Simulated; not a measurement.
# NH3, r2SCAN: a self-consistent calculation at fixed positions

Program: an electronic-structure code (development build), plane waves with its own PAW datasets. The system is an isolated atom, molecule or cluster in a periodic box.

## Input

Lengths are in Å, energies in eV and positions fractional. Keys for the starting density, mixing and convergence are left out.

```yaml
crystal:
  lattice:
    - [10.10362, 0.0, 0.0]
    - [0.0, 9.858707, 0.0]
    - [0.0, 0.0, 10.42131]
  atoms:
    - { symbol: "N", position: [0.511148557, 0.476215307, 0.488326787], spin: 1.0 }
    - { symbol: H, position: [0.431991405, 0.525907682, 0.518750796] }
    - { symbol: H, position: [0.568008595, 0.53814353, 0.427969256] }
    - { symbol: H, position: [0.567492071, 0.46185647, 0.572030744] }
kpoints:
  mp_grid: { grid: [1, 1, 1], shift: [0.0, 0.0, 0.0] }
magnetization:
  spin_polarized: true
scf:
  occupations: { method: fermi_dirac, width: 0.0541 }
hamiltonian:
  pseudopotentials: { kind: paw }
  xc: r2scan
basis:
  ecutwfc: 500
total_charge: 1
```

## Result

- Free energy: -424.9533 eV per cell, -106.2383 eV per atom (its zero depends on the PAW datasets)
- Energy extrapolated to zero smearing: -424.9533 eV per cell
- Valence electrons: 7
- k-points at the start of the run: 1
- Spin: collinear
- Total spin moment of the cell: about 1.0 μB

Electrons near each atom are the smooth valence density's integral over a sphere (radii in Å: N 1.02, H 0.66). The spheres may overlap, only waves up to 11 Å⁻¹ are summed, and the values aren't ionic charges. The spin moments are the program's own, from other spheres that don't overlap.

| Atom | Electrons | Spin moment, μB |
|---|---|---|
| N 1 | 5.13 | 0.25 |
| H 2 | 0.98 | 0.00 |
| H 3 | 0.86 | 0.00 |
| H 4 | 0.86 | 0.00 |

Long-wave Fourier components of the smooth valence density, as its integral over the cell times exp(-iG·r), in electrons:

| h k l | d, Å | Re | Im |
|---|---|---|---|
| 0 0 1 | 10.421 | -6.64 | -0.26 |
| 1 0 0 | 10.104 | -6.59 | 0.61 |
| 0 1 0 | 9.859 | -6.67 | -0.59 |
| 1 0 1 | 7.254 | 6.31 | -0.29 |
| 1 0 -1 | 7.254 | 6.21 | -0.80 |
| 0 1 1 | 7.162 | 6.41 | 0.82 |
| 0 1 -1 | 7.162 | 6.26 | 0.31 |
| 1 1 0 | 7.056 | 6.38 | 0.00 |
| 1 -1 0 | 7.056 | 6.19 | -1.14 |
| 1 1 1 | 5.843 | -6.18 | -0.24 |
| 1 1 -1 | 5.843 | -5.95 | 0.17 |
| 1 -1 1 | 5.843 | -5.87 | 0.77 |
| 1 -1 -1 | 5.843 | -5.89 | 1.35 |
| 0 0 2 | 5.211 | 5.69 | 0.47 |

This state isn't known to be the ground state.
